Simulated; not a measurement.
# F2, HSE06: a self-consistent calculation at fixed positions

Program: an electronic-structure code (development build), plane waves with its own PAW datasets. The cell is a crystal's, with a point defect. It was generated, and needn't be a real material.

## Input

Lengths are in Å, energies in eV and positions fractional. Keys for the starting density, mixing and convergence are left out.

```yaml
crystal:
  lattice:
    - [0.023604, 2.628044, 2.662186]
    - [2.7416, -0.023747, 2.709537]
    - [2.724401, 2.658196, -0.006548]
  atoms:
    - { symbol: F, position: [0.339425, 0.230828, 0.153575] }
    - { symbol: F, position: [0.886361, 0.802977, 0.61689] }
kpoints:
  mp_grid: { grid: [4, 4, 4], shift: [0, 0, 0] }
magnetization:
  spin_polarized: false
scf:
  occupations: { method: fermi_dirac }
hamiltonian:
  pseudopotentials: { kind: paw }
  xc: hse06
basis:
  ecutwfc: 420
```

## Result

The hybrid ran on the mesh above. Its free energy and density were then corrected to a 6×6×6 mesh, by adding the change that a PBE run showed between the two meshes.

- Free energy: -1606.3971 eV per cell, -803.1985 eV per atom (its zero depends on the PAW datasets)
- Valence electrons: 14
- k-points at the start of the run: 36
- Spin: not polarised

Electrons near each atom are the smooth valence density's integral over a sphere (radii in Å: F 0.96). The spheres may overlap, only waves up to 11 Å⁻¹ are summed, and the values aren't ionic charges.

| Atom | Electrons |
|---|---|
| F 1 | 6.24 |
| F 2 | 6.24 |

Long-wave Fourier components of the smooth valence density, as its integral over the cell times exp(-iG·r), in electrons:

| h k l | d, Å | Re | Im |
|---|---|---|---|
| 0 1 0 | 3.138 | 2.44 | -0.26 |
| 0 0 1 | 3.112 | -0.96 | -0.84 |
| 1 1 1 | 3.100 | -2.75 | 0.26 |
| 1 0 0 | 3.065 | 1.22 | -1.04 |
| 0 1 1 | 2.721 | -7.91 | -5.59 |
| 1 1 0 | 2.688 | -6.47 | 6.88 |
| 1 0 1 | 2.655 | -9.57 | -0.11 |
| 1 2 1 | 1.927 | 6.44 | -1.31 |
| 0 1 -1 | 1.908 | 4.73 | -5.14 |
| 1 1 2 | 1.903 | 5.60 | 4.06 |
| 1 0 -1 | 1.898 | 1.00 | -7.07 |
| 1 -1 0 | 1.898 | 5.72 | -3.94 |
| 2 1 1 | 1.870 | 4.58 | -4.75 |
| 0 2 1 | 1.644 | -1.67 | -0.93 |

A later search on this cell and these settings reached a state 104 meV per atom lower, so the state above isn't the ground state.
